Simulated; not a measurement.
# K2Sc2S4, a composed functional: a self-consistent calculation at fixed positions

Program: an electronic-structure code (development build), plane waves with its own PAW datasets. The cell is a known structure type with other elements put in, at an estimated volume, with no exact symmetry. It was generated, and needn't be a real material.

## Input

Lengths are in Å, energies in eV and positions fractional. Keys for the starting density, mixing and convergence are left out.

```yaml
crystal:
  lattice:
    - [5.61634453, 3.42807366, 0.04690933]
    - [-1.93652092, 3.539627, 0.05279829]
    - [0.0266085, -2.22855748, 7.35200962]
  atoms:
    - { symbol: K, position: [0.001974, 0.017255, 0.982785] }
    - { symbol: K, position: [0.500288, 0.51133, 0.989827] }
    - { symbol: Sc, position: [0.239991, 0.774965, 0.51561] }
    - { symbol: Sc, position: [0.749864, 0.242425, 0.503445] }
    - { symbol: S, position: [0.112766, 0.367495, 0.707523] }
    - { symbol: S, position: [0.632957, 0.846488, 0.686721] }
    - { symbol: S, position: [0.380643, 0.139052, 0.313671] }
    - { symbol: S, position: [0.880004, 0.600279, 0.303059] }
kpoints:
  mp_grid: { grid: [3, 5, 3], shift: [0.5, 0.0, 0.0] }
magnetization:
  spin_polarized: false
scf:
  occupations: { method: methfessel_paxton, width: 0.0345 }
  lower_state_search: "off"
hamiltonian:
  pseudopotentials: { kind: paw }
  xc: { exchange: b88, correlation: none }
basis:
  ecutwfc: 420
```

## Result

- Free energy: -10844.3748 eV per cell, -1355.5468 eV per atom (its zero depends on the PAW datasets)
- Energy extrapolated to zero smearing: -10844.3748 eV per cell
- Valence electrons: 64
- k-points at the start of the run: 23
- Spin: not polarised

Electrons near each atom are the smooth valence density's integral over a sphere (radii in Å: K 1.40, Sc 1.40, S 1.32). The spheres may overlap, only waves up to 11 Å⁻¹ are summed, and the values aren't ionic charges.

| Atom | Electrons |
|---|---|
| K 1 | 7.88 |
| K 2 | 7.85 |
| Sc 3 | 9.35 |
| Sc 4 | 9.43 |
| S 5 | 5.41 |
| S 6 | 5.40 |
| S 7 | 5.34 |
| S 8 | 5.35 |

Long-wave Fourier components of the smooth valence density, as its integral over the cell times exp(-iG·r), in electrons:

| h k l | d, Å | Re | Im |
|---|---|---|---|
| 0 0 1 | 7.384 | -11.0 | 2.57 |
| 1 0 0 | 6.513 | 1.02 | 0.44 |
| 1 0 -1 | 5.246 | -0.51 | -1.33 |
| 1 0 1 | 4.589 | 0.42 | 0.31 |
| 0 1 0 | 3.913 | 0.47 | -0.70 |
| 0 1 -1 | 3.861 | -0.43 | -0.74 |
| 0 0 2 | 3.692 | 14.9 | 0.72 |
| 1 1 -1 | 3.450 | 1.06 | -2.22 |
| 1 0 -2 | 3.414 | -0.30 | -0.44 |
| 1 1 0 | 3.375 | 11.7 | -2.22 |
| 1 -1 0 | 3.334 | -2.15 | -0.24 |
| 2 0 0 | 3.257 | -1.80 | -1.00 |
| 1 -1 1 | 3.206 | 12.4 | 3.32 |
| 0 1 1 | 3.159 | -2.43 | 0.36 |

This state isn't known to be the ground state.
